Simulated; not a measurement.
# Ba2YCu3O7, PBE: a self-consistent calculation at fixed positions

Program: an electronic-structure code (development build), plane waves with its own PAW datasets. The cell is a slab in vacuum. It was generated, and needn't be a real material.

## Input

Lengths are in Å, energies in eV and positions fractional. Keys for the starting density, mixing and convergence are left out.

```yaml
crystal:
  lattice:
    - [12.020637, 0.0, 0.0]
    - [-1.180048, 5.216569, 0.0]
    - [0.0, 0.0, 18.80943993]
  atoms:
    - { symbol: Ba, position: [0.191425, 0.386408, 0.46790402] }
    - { symbol: Ba, position: [0.853483, 0.226124, 0.52025742] }
    - { symbol: "Y", position: [0.539641, 0.079901, 0.55605142] }
    - { symbol: Cu, position: [0.017789, 0.782121, 0.4857046] }
    - { symbol: Cu, position: [0.352727, 0.981608, 0.44386574] }
    - { symbol: Cu, position: [0.689086, 0.652146, 0.54762362] }
    - { symbol: O, position: [0.167479, 0.871742, 0.4676701] }
    - { symbol: O, position: [0.885516, 0.736271, 0.51506476] }
    - { symbol: O, position: [0.395839, 0.720691, 0.50263046] }
    - { symbol: O, position: [0.63507, 0.866674, 0.47068987] }
    - { symbol: O, position: [0.396797, 0.230944, 0.49450019] }
    - { symbol: O, position: [0.655769, 0.341858, 0.47385875] }
    - { symbol: O, position: [0.045648, 0.052207, 0.55613426] }
kpoints:
  mp_grid: { grid: [2, 4, 1], shift: [0.0, 0.0, 0.0] }
magnetization:
  spin_polarized: false
scf:
  occupations: { method: fermi_dirac }
hamiltonian:
  pseudopotentials: { kind: paw }
  xc: pbe
basis:
  ecutwfc: 420
```

## Result

- Free energy: -39587.1570 eV per cell, -3045.1659 eV per atom (its zero depends on the PAW datasets)
- Energy extrapolated to zero smearing: -39586.9710 eV per cell
- Valence electrons: 130
- k-points at the start of the run: 6
- Spin: not polarised

Electrons near each atom are the smooth valence density's integral over a sphere (radii in Å: Ba 1.40, Y 1.40, Cu 1.40, O 0.95). The spheres may overlap, only waves up to 11 Å⁻¹ are summed, and the values aren't ionic charges.

| Atom | Electrons |
|---|---|
| Ba 1 | 7.37 |
| Ba 2 | 7.37 |
| Y 3 | 8.80 |
| Cu 4 | 19.87 |
| Cu 5 | 19.35 |
| Cu 6 | 18.29 |
| O 7 | 5.59 |
| O 8 | 5.66 |
| O 9 | 5.45 |
| O 10 | 5.38 |
| O 11 | 5.67 |
| O 12 | 5.41 |
| O 13 | 5.45 |

Long-wave Fourier components of the smooth valence density, as its integral over the cell times exp(-iG·r), in electrons:

| h k l | d, Å | Re | Im |
|---|---|---|---|
| 0 0 1 | 18.809 | -125 | -0.50 |
| 1 0 0 | 11.724 | -4.39 | 0.92 |
| 1 0 1 | 9.950 | -9.32 | -0.71 |
| 1 0 -1 | 9.950 | 16.1 | -1.36 |
| 0 0 2 | 9.405 | 110 | 1.38 |
| 1 0 2 | 7.336 | 22.8 | 0.73 |
| 1 0 -2 | 7.336 | -24.0 | 1.96 |
| 0 0 3 | 6.270 | -88.7 | -2.77 |
| 2 0 0 | 5.862 | 2.56 | -3.80 |
| 2 0 1 | 5.597 | 3.35 | 5.87 |
| 2 0 -1 | 5.597 | -9.08 | 1.02 |
| 1 0 3 | 5.529 | -34.0 | -1.02 |
| 1 0 -3 | 5.529 | 27.3 | -2.54 |
| 0 1 0 | 5.217 | 22.5 | 25.6 |

This state isn't known to be the ground state.
